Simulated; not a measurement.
# BRu, PBEsol with spin-orbit coupling: a self-consistent calculation at fixed positions

Program: an electronic-structure code (development build), plane waves with its own PAW datasets. The cell is a known structure type with other elements put in, at an estimated volume. It was generated, and needn't be a real material.

## Input

Lengths are in Å, energies in eV and positions fractional. Keys for the starting density, mixing and convergence are left out.

```yaml
crystal:
  lattice:
    - [2.615741, 0.0, 0.0]
    - [0.0, 2.615741, 0.0]
    - [0.0, 0.0, 2.615741]
  atoms:
    - { symbol: B, position: [0.0, 0.0, 0.0] }
    - { symbol: Ru, position: [0.5, 0.5, 0.5] }
kpoints:
  mp_grid: { grid: [7, 7, 7], shift: [0.5, 0.5, 0.5] }
magnetization:
  noncollinear: true
  spin_orbit: true
scf:
  occupations: { method: cold, width: 0.0302 }
hamiltonian:
  pseudopotentials: { kind: paw_fr }
  xc: pbesol
basis:
  ecutwfc: 420
```

## Result

- Free energy: -5970.5462 eV per cell, -2985.2731 eV per atom (its zero depends on the PAW datasets)
- Energy extrapolated to zero smearing: -5970.5460 eV per cell
- Valence electrons: 19
- k-points at the start of the run: 20
- Spin: spinor wavefunctions, with every site's spin moment under 0.01 μB

Electrons near each atom are the smooth valence density's integral over a sphere (radii in Å: B 1.15, Ru 1.40). The spheres may overlap, only waves up to 11 Å⁻¹ are summed, and the values aren't ionic charges.

| Atom | Electrons |
|---|---|
| B 1 | 3.15 |
| Ru 2 | 16.03 |

Long-wave Fourier components of the smooth valence density, as its integral over the cell times exp(-iG·r), in electrons:

| h k l | d, Å | Re | Im |
|---|---|---|---|
| 0 0 1 | 2.616 | -7.35 | 0.00 |
| 0 1 0 | 2.616 | -7.35 | 0.00 |
| 1 0 0 | 2.616 | -7.35 | 0.00 |
| 0 1 1 | 1.850 | 5.29 | 0.00 |
| 0 1 -1 | 1.850 | 5.29 | 0.00 |
| 1 0 1 | 1.850 | 5.29 | 0.00 |
| 1 0 -1 | 1.850 | 5.29 | 0.00 |
| 1 1 0 | 1.850 | 5.29 | 0.00 |
| 1 -1 0 | 1.850 | 5.29 | 0.00 |
| 1 1 1 | 1.510 | -3.12 | 0.00 |
| 1 1 -1 | 1.510 | -3.12 | 0.00 |
| 1 -1 1 | 1.510 | -3.12 | 0.00 |
| 1 -1 -1 | 1.510 | -3.12 | 0.00 |
| 0 0 2 | 1.308 | 1.93 | 0.00 |

This state isn't known to be the ground state.
